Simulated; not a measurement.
# Cl3Ga, r2SCAN: a self-consistent calculation at fixed positions

Program: an electronic-structure code (development build), plane waves with its own PAW datasets. The cell is a known structure type with other elements put in, then strained and with its atoms displaced. It was generated, and needn't be a real material.

## Input

Lengths are in Å, energies in eV and positions fractional. Keys for the starting density, mixing and convergence are left out.

```yaml
crystal:
  lattice:
    - [4.53727, -0.025909, -0.005646]
    - [-0.025909, 4.4603, -0.028124]
    - [-0.005646, -0.028124, 4.379095]
  atoms:
    - { symbol: Cl, position: [0.559865, 0.530812, 0.074037] }
    - { symbol: Cl, position: [0.002813, 0.564523, 0.52389] }
    - { symbol: Cl, position: [0.559878, 0.982764, 0.469123] }
    - { symbol: Ga, position: [0.969585, 0.073069, 0.96907] }
kpoints:
  mp_grid: { grid: [4, 4, 4], shift: [0.5, 0.5, 0.0] }
magnetization:
  spin_polarized: false
scf:
  occupations: { method: fermi_dirac }
  lower_state_search: "off"
hamiltonian:
  pseudopotentials: { kind: paw }
  xc: r2scan
basis:
  ecutwfc: 500
```

## Result

- Free energy: -7040.5857 eV per cell, -1760.1464 eV per atom (its zero depends on the PAW datasets)
- Energy extrapolated to zero smearing: -7040.5039 eV per cell
- Valence electrons: 34
- k-points at the start of the run: 32
- Spin: not polarised

Electrons near each atom are the smooth valence density's integral over a sphere (radii in Å: Cl 1.28, Ga 1.40). The spheres may overlap, only waves up to 11 Å⁻¹ are summed, and the values aren't ionic charges.

| Atom | Electrons |
|---|---|
| Cl 1 | 6.06 |
| Cl 2 | 6.07 |
| Cl 3 | 6.06 |
| Ga 4 | 11.36 |

Long-wave Fourier components of the smooth valence density, as the integral over the cell of the density times exp(-iG·r), in electrons:

| h k l | d, Å | Re | Im |
|---|---|---|---|
| 1 0 0 | 4.537 | 6.01 | 5.70 |
| 0 1 0 | 4.460 | 4.79 | -1.14 |
| 0 0 1 | 4.379 | 4.85 | -0.41 |
| 1 -1 0 | 3.199 | 4.19 | 5.23 |
| 1 1 0 | 3.162 | 5.05 | -1.90 |
| 1 0 -1 | 3.155 | 4.95 | -2.82 |
| 1 0 1 | 3.147 | 5.99 | 6.17 |
| 0 1 -1 | 3.145 | 3.69 | -7.13 |
| 0 1 1 | 3.105 | 5.45 | -3.16 |
| 1 -1 1 | 2.592 | 12.9 | 4.43 |
| 1 1 -1 | 2.577 | 14.9 | -5.87 |
| 1 -1 -1 | 2.574 | 14.4 | 4.04 |
| 1 1 1 | 2.550 | 14.4 | -4.55 |
| 2 0 0 | 2.268 | 12.0 | 0.05 |

This state isn't known to be the ground state.
